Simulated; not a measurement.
# LiAlC4N4, PBE: a self-consistent calculation at fixed positions

Program: an electronic-structure code (development build), plane waves with its own PAW datasets. The cell is a known structure type with other elements put in, then strained and with its atoms displaced. It was generated, and needn't be a real material.

## Input

Lengths are in Å, energies in eV and positions fractional. Keys for the starting density, mixing and convergence are left out.

```yaml
crystal:
  lattice:
    - [5.682565, 0.042511, -0.007825]
    - [0.042511, 5.701093, -0.005732]
    - [-0.007825, -0.005732, 5.678167]
  atoms:
    - { symbol: Li, position: [0.510078, 0.496607, 0.500211] }
    - { symbol: Al, position: [0.009391, 0.020301, 0.001311] }
    - { symbol: C, position: [0.833732, 0.173511, 0.154622] }
    - { symbol: C, position: [0.164263, 0.166912, 0.839142] }
    - { symbol: C, position: [0.153706, 0.830177, 0.161011] }
    - { symbol: C, position: [0.850872, 0.830431, 0.829747] }
    - { symbol: "N", position: [0.715918, 0.292883, 0.295195] }
    - { symbol: "N", position: [0.282715, 0.280304, 0.715634] }
    - { symbol: "N", position: [0.28286, 0.701847, 0.274758] }
    - { symbol: "N", position: [0.714896, 0.704129, 0.710371] }
kpoints:
  mp_grid: { grid: [3, 3, 3], shift: [0.0, 0.0, 0.5] }
magnetization:
  spin_polarized: false
scf:
  occupations: { method: fermi_dirac }
  lower_state_search: "off"
hamiltonian:
  pseudopotentials: { kind: paw }
  xc: pbe
basis:
  ecutwfc: 420
```

## Result

- Free energy: -3274.0615 eV per cell, -327.4062 eV per atom (its zero depends on the PAW datasets)
- Energy extrapolated to zero smearing: -3274.0615 eV per cell
- Valence electrons: 42
- k-points at the start of the run: 14
- Spin: not polarised

Electrons near each atom are the smooth valence density's integral over a sphere (radii in Å: Li 1.40, Al 1.40, C 1.06, N 1.02). The spheres may overlap, only waves up to 11 Å⁻¹ are summed, and the values aren't ionic charges.

| Atom | Electrons |
|---|---|
| Li 1 | 3.05 |
| Al 2 | 5.62 |
| C 3 | 4.60 |
| C 4 | 4.89 |
| C 5 | 4.66 |
| C 6 | 4.43 |
| N 7 | 5.06 |
| N 8 | 5.19 |
| N 9 | 5.11 |
| N 10 | 5.02 |

Long-wave Fourier components of the smooth valence density, as its integral over the cell times exp(-iG·r), in electrons:

| h k l | d, Å | Re | Im |
|---|---|---|---|
| 0 1 0 | 5.701 | 1.28 | -0.40 |
| 1 0 0 | 5.682 | 3.02 | -0.01 |
| 0 0 1 | 5.678 | 2.53 | 0.17 |
| 1 1 0 | 4.055 | 7.37 | -0.32 |
| 0 1 -1 | 4.027 | 7.12 | -0.47 |
| 1 0 -1 | 4.022 | 7.44 | -1.02 |
| 0 1 1 | 4.019 | 7.44 | 0.56 |
| 1 0 1 | 4.011 | 7.51 | -0.75 |
| 1 -1 0 | 3.995 | 7.28 | -0.80 |
| 1 1 -1 | 3.305 | -0.07 | 19.5 |
| 1 1 1 | 3.295 | 0.94 | -19.3 |
| 1 -1 -1 | 3.268 | -0.68 | -19.0 |
| 1 -1 1 | 3.266 | 0.33 | 19.7 |
| 0 2 0 | 2.850 | -13.1 | -0.77 |

This state isn't known to be the ground state.
